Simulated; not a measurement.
# S4CdAl, a composed functional: a self-consistent calculation at fixed positions

Program: an electronic-structure code (development build), plane waves with its own PAW datasets. The cell is a crystal's, with a point defect. It was generated, and needn't be a real material.

## Input

Lengths are in Å, energies in eV and positions fractional. Keys for the starting density, mixing and convergence are left out.

```yaml
crystal:
  lattice:
    - [-0.081769, 5.494487, 0.15257]
    - [5.629698, -0.081769, 0.005171]
    - [2.769169, 2.564867, -5.025608]
  atoms:
    - { symbol: S, position: [0.393172, 0.383529, 0.703091] }
    - { symbol: S, position: [0.618698, 0.092519, 0.277587] }
    - { symbol: S, position: [0.862364, 0.880169, 0.747698] }
    - { symbol: S, position: [0.148864, 0.63254, 0.254147] }
    - { symbol: Cd, position: [0.486335, 0.490079, 0.996814] }
    - { symbol: Al, position: [0.756521, 0.225573, 0.485871] }
kpoints:
  mp_grid: { grid: [4, 4, 4], shift: [0.5, 0.0, 0.0] }
magnetization:
  spin_polarized: false
scf:
  occupations: { method: methfessel_paxton, width: 0.0154 }
  lower_state_search: "off"
hamiltonian:
  pseudopotentials: { kind: paw }
  xc: { exchange: { rpbe: 0.12, rpw86: 0.88 }, correlation: lda }
total_charge: -1
basis:
  ecutwfc: 420
```

## Result

- Free energy: -12637.2136 eV per cell, -2106.2023 eV per atom (its zero depends on the PAW datasets)
- Energy extrapolated to zero smearing: -12637.2136 eV per cell
- Valence electrons: 48
- k-points at the start of the run: 32
- Spin: not polarised

Electrons near each atom are the smooth valence density's integral over a sphere (radii in Å: S 1.32, Cd 1.40, Al 1.40). The spheres may overlap, only waves up to 11 Å⁻¹ are summed, and the values aren't ionic charges.

| Atom | Electrons |
|---|---|
| S 1 | 5.31 |
| S 2 | 5.44 |
| S 3 | 5.41 |
| S 4 | 5.26 |
| Cd 5 | 19.02 |
| Al 6 | 2.54 |

Long-wave Fourier components of the smooth valence density, as its integral over the cell times exp(-iG·r), in electrons:

| h k l | d, Å | Re | Im |
|---|---|---|---|
| 0 0 1 | 5.099 | 13.1 | 0.09 |
| 1 0 0 | 4.947 | -18.0 | 0.16 |
| 0 1 0 | 4.934 | -15.8 | -1.61 |
| 0 1 1 | 4.921 | -16.1 | 0.62 |
| 1 0 1 | 4.723 | -16.3 | -2.69 |
| 1 -1 0 | 3.988 | 14.7 | 1.81 |
| 1 1 1 | 3.872 | 14.3 | 1.08 |
| 1 -1 -1 | 3.201 | 13.7 | -11.7 |
| 1 1 0 | 3.147 | 14.5 | 13.5 |
| 1 -1 1 | 3.084 | 14.5 | 11.6 |
| 1 1 2 | 3.024 | 14.1 | -7.92 |
| 1 0 -1 | 2.964 | -11.7 | -1.26 |
| 0 1 -1 | 2.913 | -13.3 | 0.80 |
| 0 1 2 | 2.906 | -14.0 | -0.94 |

This state isn't known to be the ground state.
